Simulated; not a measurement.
# Ga10Mn4, PBE: a self-consistent calculation at fixed positions

Program: an electronic-structure code (development build), plane waves with its own PAW datasets. The cell is a slab in vacuum. It was generated, and needn't be a real material.

## Input

Lengths are in Å, energies in eV and positions fractional. Keys for the starting density, mixing and convergence are left out.

```yaml
crystal:
  lattice:
    - [2.883746, 0.0, 0.0]
    - [0.230749, -8.909871, 0.0]
    - [0.0, 0.0, 16.175001]
  atoms:
    - { symbol: Ga, position: [0.984797, 0.011906, 0.478609] }
    - { symbol: Ga, position: [0.964641, 0.503041, 0.212319] }
    - { symbol: Ga, position: [0.988681, 0.077063, 0.309062] }
    - { symbol: Ga, position: [0.056798, 0.208579, 0.172701] }
    - { symbol: Ga, position: [0.066691, 0.948322, 0.090842] }
    - { symbol: Ga, position: [0.95191, 0.802189, 0.241334] }
    - { symbol: Ga, position: [0.982827, 0.442517, 0.038814] }
    - { symbol: Ga, position: [0.948349, 0.316242, 0.440233] }
    - { symbol: Ga, position: [0.987954, 0.581223, 0.367581] }
    - { symbol: Ga, position: [0.907861, 0.722916, 0.516816] }
    - { symbol: Mn, position: [0.42243, 0.189513, 0.021215] }
    - { symbol: Mn, position: [0.420116, 0.67552, 0.115101] }
    - { symbol: Mn, position: [0.450026, 0.81709, 0.38961] }
    - { symbol: Mn, position: [0.465523, 0.317089, 0.299252] }
kpoints:
  mp_grid: { grid: [6, 2, 1], shift: [0.5, 0.5, 0.0] }
magnetization:
  spin_polarized: false
scf:
  occupations: { method: fermi_dirac }
  lower_state_search: "off"
hamiltonian:
  pseudopotentials: { kind: paw }
  xc: pbe
basis:
  ecutwfc: 420
```

## Result

- Free energy: -53419.5691 eV per cell, -3815.6835 eV per atom (its zero depends on the PAW datasets)
- Energy extrapolated to zero smearing: -53419.2230 eV per cell
- Valence electrons: 190
- k-points at the start of the run: 6
- Spin: not polarised

Electrons near each atom are the smooth valence density's integral over a sphere (radii in Å: Ga 1.40, Mn 1.40). The spheres may overlap, only waves up to 11 Å⁻¹ are summed, and the values aren't ionic charges.

| Atom | Electrons |
|---|---|
| Ga 1 | 11.87 |
| Ga 2 | 12.16 |
| Ga 3 | 12.07 |
| Ga 4 | 12.09 |
| Ga 5 | 11.90 |
| Ga 6 | 11.99 |
| Ga 7 | 11.86 |
| Ga 8 | 11.87 |
| Ga 9 | 12.09 |
| Ga 10 | 11.86 |
| Mn 11 | 14.14 |
| Mn 12 | 14.28 |
| Mn 13 | 14.48 |
| Mn 14 | 14.57 |

Long-wave Fourier components of the smooth valence density, as its integral over the cell times exp(-iG·r), in electrons:

| h k l | d, Å | Re | Im |
|---|---|---|---|
| 0 0 1 | 16.175 | -7.84 | -108 |
| 0 1 0 | 8.910 | -0.85 | -0.70 |
| 0 0 2 | 8.088 | 14.9 | -0.04 |
| 0 1 1 | 7.804 | -8.34 | -13.1 |
| 0 1 -1 | 7.804 | -5.50 | -22.5 |
| 0 1 2 | 5.988 | 13.7 | 2.51 |
| 0 1 -2 | 5.988 | 3.69 | -0.77 |
| 0 0 3 | 5.392 | 1.23 | -30.5 |
| 0 1 3 | 4.613 | 1.63 | -24.6 |
| 0 1 -3 | 4.613 | -10.9 | -17.4 |
| 0 2 0 | 4.455 | -18.8 | -0.83 |
| 0 2 1 | 4.295 | 9.04 | 0.71 |
| 0 2 -1 | 4.295 | 5.65 | -18.0 |
| 0 0 4 | 4.044 | 12.6 | -13.2 |

This state isn't known to be the ground state.
